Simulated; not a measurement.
# FeGeAu2S4, r2SCAN: a self-consistent calculation at fixed positions

Program: an electronic-structure code (development build), plane waves with its own PAW datasets. The cell is a known structure type with other elements put in, then strained and with its atoms displaced. It was generated, and needn't be a real material.

## Input

Lengths are in Å, energies in eV and positions fractional. Keys for the starting density, mixing and convergence are left out.

```yaml
crystal:
  lattice:
    - [0.017891, 5.646265, -0.058078]
    - [5.534991, 0.017891, 0.000204]
    - [2.776241, 2.889119, -5.641577]
  atoms:
    - { symbol: Fe, position: [0.017284, 0.031021, 0.989511] }
    - { symbol: Ge, position: [0.508648, 0.48993, 0.992333] }
    - { symbol: Au, position: [0.24444, 0.734953, 0.516446] }
    - { symbol: Au, position: [0.761659, 0.246129, 0.498656] }
    - { symbol: S, position: [0.372945, 0.352781, 0.734519] }
    - { symbol: S, position: [0.604043, 0.109595, 0.257478] }
    - { symbol: S, position: [0.884482, 0.87828, 0.753566] }
    - { symbol: S, position: [0.093926, 0.625381, 0.269583] }
kpoints:
  mp_grid: { grid: [4, 4, 3], shift: [0.5, 0.5, 0.0] }
magnetization:
  spin_polarized: true
scf:
  occupations: { method: fermi_dirac }
hamiltonian:
  pseudopotentials: { kind: paw }
  xc: r2scan
total_charge: -1
basis:
  ecutwfc: 500
```

## Result

- Free energy: -38730.6516 eV per cell, -4841.3315 eV per atom (its zero depends on the PAW datasets)
- Energy extrapolated to zero smearing: -38730.6025 eV per cell
- Valence electrons: 93
- k-points at the start of the run: 24
- Spin: collinear
- Total spin moment of the cell: about 3.7 μB

Electrons near each atom are the smooth valence density's integral over a sphere (radii in Å: Fe 1.40, Ge 1.40, Au 1.40, S 1.32). The spheres may overlap, only waves up to 11 Å⁻¹ are summed, and the values aren't ionic charges. The spin moments are the program's own, from other spheres that don't overlap.

| Atom | Electrons | Spin moment, μB |
|---|---|---|
| Fe 1 | 15.38 | 3.13 |
| Ge 2 | 12.73 | -0.01 |
| Au 3 | 18.10 | 0.03 |
| Au 4 | 18.10 | 0.03 |
| S 5 | 5.64 | 0.04 |
| S 6 | 5.50 | 0.04 |
| S 7 | 5.52 | 0.03 |
| S 8 | 5.50 | 0.04 |

Long-wave Fourier components of the smooth valence density, as its integral over the cell times exp(-iG·r), in electrons:

| h k l | d, Å | Re | Im |
|---|---|---|---|
| 0 0 1 | 5.612 | -7.38 | 3.07 |
| 1 0 1 | 5.085 | 2.64 | 0.12 |
| 1 0 0 | 5.002 | 4.07 | -0.93 |
| 0 1 0 | 4.964 | 1.49 | -3.62 |
| 0 1 1 | 4.964 | 2.65 | -2.68 |
| 1 1 1 | 3.965 | -4.95 | -1.81 |
| 1 -1 0 | 3.940 | -4.61 | 0.60 |
| 1 1 2 | 3.260 | 47.6 | -14.1 |
| 1 -1 1 | 3.246 | 46.5 | 9.84 |
| 1 1 0 | 3.217 | 44.4 | 9.11 |
| 1 -1 -1 | 3.203 | 46.7 | -13.6 |
| 1 0 2 | 3.148 | -0.02 | 0.78 |
| 0 1 -1 | 3.100 | 3.44 | -2.94 |
| 0 1 2 | 3.099 | 2.34 | -2.10 |

This state isn't known to be the ground state.
